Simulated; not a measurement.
# Tb4Se3N2, a composed functional: a self-consistent calculation at fixed positions

Program: an electronic-structure code (development build), plane waves with its own PAW datasets. The cell is a slab in vacuum. It was generated, and needn't be a real material.

## Input

Lengths are in Å, energies in eV and positions fractional. Keys for the starting density, mixing and convergence are left out.

```yaml
crystal:
  lattice:
    - [6.957168, 0.0, 0.0]
    - [-0.610003, -8.107942, 0.0]
    - [0.0, 0.0, 20.52118817]
  atoms:
    - { symbol: Tb, position: [0.858334, 0.350884, 0.41420604] }
    - { symbol: Tb, position: [0.194661, 0.586364, 0.51589676] }
    - { symbol: Se, position: [0.107521, 0.913296, 0.55074214] }
    - { symbol: "N", position: [0.972383, 0.643236, 0.44643561] }
    - { symbol: "N", position: [0.132598, 0.299016, 0.49870765] }
    - { symbol: Se, position: [0.648975, 0.136011, 0.5141593] }
    - { symbol: Se, position: [0.601411, 0.676858, 0.58579396] }
    - { symbol: Tb, position: [0.80918, 0.835407, 0.48653184] }
    - { symbol: Tb, position: [0.325484, 0.130233, 0.4516299] }
kpoints:
  mp_grid: { grid: [3, 3, 1], shift: [0.5, 0.5, 0.0] }
magnetization:
  spin_polarized: false
scf:
  occupations: { method: fermi_dirac, width: 0.1403 }
  lower_state_search: "off"
hamiltonian:
  pseudopotentials: { kind: paw }
  xc: { exchange: slater, correlation: lyp }
efield:
  axis: 3
  dipole_correction: true
  amplitude: -0.035
basis:
  ecutwfc: 420
```

## Result

- Free energy: -55355.6693 eV per cell, -6150.6299 eV per atom (its zero depends on the PAW datasets)
- Energy extrapolated to zero smearing: -55353.2259 eV per cell
- Valence electrons: 134
- k-points at the start of the run: 5
- Spin: not polarised

Electrons near each atom are the smooth valence density's integral over a sphere (radii in Å: Tb 1.40, Se 1.40, N 1.02). The spheres may overlap, only waves up to 11 Å⁻¹ are summed, and the values aren't ionic charges.

| Atom | Electrons |
|---|---|
| Tb 1 | 16.77 |
| Tb 2 | 16.89 |
| Se 3 | 15.00 |
| N 4 | 4.66 |
| N 5 | 4.53 |
| Se 6 | 14.99 |
| Se 7 | 14.76 |
| Tb 8 | 17.08 |
| Tb 9 | 16.97 |

Long-wave Fourier components of the smooth valence density, as its integral over the cell times exp(-iG·r), in electrons:

| h k l | d, Å | Re | Im |
|---|---|---|---|
| 0 0 1 | 20.521 | -125 | -1.83 |
| 0 0 2 | 10.261 | 102 | 2.88 |
| 0 1 0 | 8.108 | 7.31 | 6.51 |
| 0 1 1 | 7.541 | -26.0 | -4.27 |
| 0 1 -1 | 7.541 | 8.80 | -8.40 |
| 1 0 0 | 6.938 | 13.6 | 6.78 |
| 0 0 3 | 6.840 | -71.5 | -2.81 |
| 1 0 1 | 6.572 | -10.6 | -12.7 |
| 1 0 -1 | 6.572 | -15.7 | 3.23 |
| 0 1 2 | 6.362 | 41.3 | 2.47 |
| 0 1 -2 | 6.362 | -17.8 | 9.21 |
| 1 0 2 | 5.747 | 7.40 | 12.3 |
| 1 0 -2 | 5.747 | 16.3 | -13.1 |
| 1 -1 0 | 5.478 | -3.59 | -7.46 |

This state isn't known to be the ground state.
